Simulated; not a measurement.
# CaScC2N4, a composed functional: a self-consistent calculation at fixed positions

Program: an electronic-structure code (development build), plane waves with its own PAW datasets. The cell is a crystal's, with a point defect. It was generated, and needn't be a real material.

## Input

Lengths are in Å, energies in eV and positions fractional. Keys for the starting density, mixing and convergence are left out.

```yaml
crystal:
  lattice:
    - [-0.038493, -1.951042, 3.095208]
    - [2.539718, -4.971616, -3.159472]
    - [4.023343, 1.541738, 3.081385]
  atoms:
    - { symbol: Ca, position: [0.003613, 0.003131, 0.004396] }
    - { symbol: Sc, position: [0.504409, 0.500139, 0.998836] }
    - { symbol: C, position: [0.250089, 0.244862, 0.496905] }
    - { symbol: C, position: [0.74879, 0.750235, 0.495836] }
    - { symbol: "N", position: [0.371009, 0.206156, 0.247771] }
    - { symbol: "N", position: [0.877505, 0.712683, 0.244447] }
    - { symbol: "N", position: [0.116479, 0.295238, 0.758602] }
    - { symbol: "N", position: [0.621344, 0.792667, 0.754387] }
kpoints:
  mp_grid: { grid: [5, 3, 4], shift: [0.5, 0.5, 0.5] }
magnetization:
  spin_polarized: false
scf:
  occupations: { method: fermi_dirac }
  lower_state_search: "off"
hamiltonian:
  pseudopotentials: { kind: paw }
  xc: { exchange: pbe, correlation: lda }
total_charge: -1
basis:
  ecutwfc: 420
```

## Result

- Free energy: -6068.0896 eV per cell, -758.5112 eV per atom (its zero depends on the PAW datasets)
- Energy extrapolated to zero smearing: -6067.9956 eV per cell
- Valence electrons: 50
- k-points at the start of the run: 30
- Spin: not polarised

Electrons near each atom are the smooth valence density's integral over a sphere (radii in Å: Ca 1.40, Sc 1.40, C 1.06, N 1.02). The spheres may overlap, only waves up to 11 Å⁻¹ are summed, and the values aren't ionic charges.

| Atom | Electrons |
|---|---|
| Ca 1 | 8.68 |
| Sc 2 | 9.64 |
| C 3 | 5.20 |
| C 4 | 5.20 |
| N 5 | 5.44 |
| N 6 | 5.41 |
| N 7 | 5.31 |
| N 8 | 5.34 |

Long-wave Fourier components of the smooth valence density, as its integral over the cell times exp(-iG·r), in electrons:

| h k l | d, Å | Re | Im |
|---|---|---|---|
| 0 1 0 | 6.256 | -0.77 | -0.08 |
| 0 0 1 | 4.878 | 10.8 | -0.25 |
| 0 1 -1 | 4.341 | -1.10 | 0.34 |
| 0 1 1 | 3.491 | -0.92 | -0.59 |
| 1 0 0 | 3.448 | -0.65 | 0.02 |
| 1 0 1 | 3.404 | -0.86 | -0.21 |
| 0 2 0 | 3.128 | -4.49 | -0.12 |
| 1 1 0 | 3.109 | -4.45 | -0.66 |
| 1 -1 1 | 3.107 | -4.44 | -0.66 |
| 0 2 -1 | 2.946 | 22.8 | -0.17 |
| 1 -1 0 | 2.937 | 22.7 | -0.04 |
| 1 1 1 | 2.885 | 22.4 | -0.31 |
| 0 1 -2 | 2.465 | -0.93 | 0.22 |
| 1 0 -1 | 2.455 | -0.34 | 0.23 |

This state isn't known to be the ground state.
